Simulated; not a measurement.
# Si2CeAg2, a composed functional: a self-consistent calculation at fixed positions

Program: an electronic-structure code (development build), plane waves with its own PAW datasets. The cell is a known structure type with other elements put in, at an estimated volume. It was generated, and needn't be a real material.

## Input

Lengths are in Å, energies in eV and positions fractional. Keys for the starting density, mixing and convergence are left out.

```yaml
crystal:
  lattice:
    - [0.0, 4.196097, 0.0]
    - [4.196097, 0.0, 0.0]
    - [2.098048, 2.098048, -5.379741]
  atoms:
    - { symbol: Si, position: [0.378, 0.378, 0.244] }
    - { symbol: Si, position: [0.622, 0.622, 0.756] }
    - { symbol: Ce, position: [0.0, 0.0, 0.0] }
    - { symbol: Ag, position: [0.75, 0.25, 0.5] }
    - { symbol: Ag, position: [0.25, 0.75, 0.5] }
kpoints:
  mp_grid: { grid: [5, 5, 4], shift: [0.5, 0.5, 0.5] }
magnetization:
  spin_polarized: false
scf:
  occupations: { method: fermi_dirac }
  lower_state_search: "off"
hamiltonian:
  pseudopotentials: { kind: paw }
  xc: { exchange: { rpbe: 0.85, pbe: 0.15 }, correlation: pbesol }
basis:
  ecutwfc: 420
```

## Result

- Free energy: -23090.2297 eV per cell, -4618.0459 eV per atom (its zero depends on the PAW datasets)
- Energy extrapolated to zero smearing: -23090.1078 eV per cell
- Valence electrons: 58
- k-points at the start of the run: 30
- Spin: not polarised

Electrons near each atom are the smooth valence density's integral over a sphere (radii in Å: Si 1.40, Ce 1.40, Ag 1.40). The spheres may overlap, only waves up to 11 Å⁻¹ are summed, and the values aren't ionic charges.

| Atom | Electrons |
|---|---|
| Si 1 | 3.49 |
| Si 2 | 3.49 |
| Ce 3 | 9.30 |
| Ag 4 | 18.38 |
| Ag 5 | 18.38 |

Long-wave Fourier components of the smooth valence density, as its integral over the cell times exp(-iG·r), in electrons:

| h k l | d, Å | Re | Im |
|---|---|---|---|
| 0 0 1 | 5.380 | -24.2 | 0.00 |
| 0 1 0 | 3.909 | 3.79 | 0.00 |
| 1 0 0 | 3.909 | 3.79 | 0.00 |
| 0 1 1 | 3.909 | 3.79 | 0.00 |
| 1 0 1 | 3.909 | 3.79 | 0.00 |
| 1 1 1 | 2.967 | -18.6 | 0.00 |
| 1 -1 0 | 2.967 | -18.6 | 0.00 |
| 0 1 2 | 2.726 | 4.86 | 0.00 |
| 0 1 -1 | 2.726 | 4.86 | 0.00 |
| 1 0 2 | 2.726 | 4.86 | 0.00 |
| 1 0 -1 | 2.726 | 4.86 | 0.00 |
| 0 0 2 | 2.690 | 25.2 | 0.00 |
| 1 1 0 | 2.598 | 25.9 | 0.00 |
| 1 1 2 | 2.598 | 25.9 | 0.00 |

This state isn't known to be the ground state.
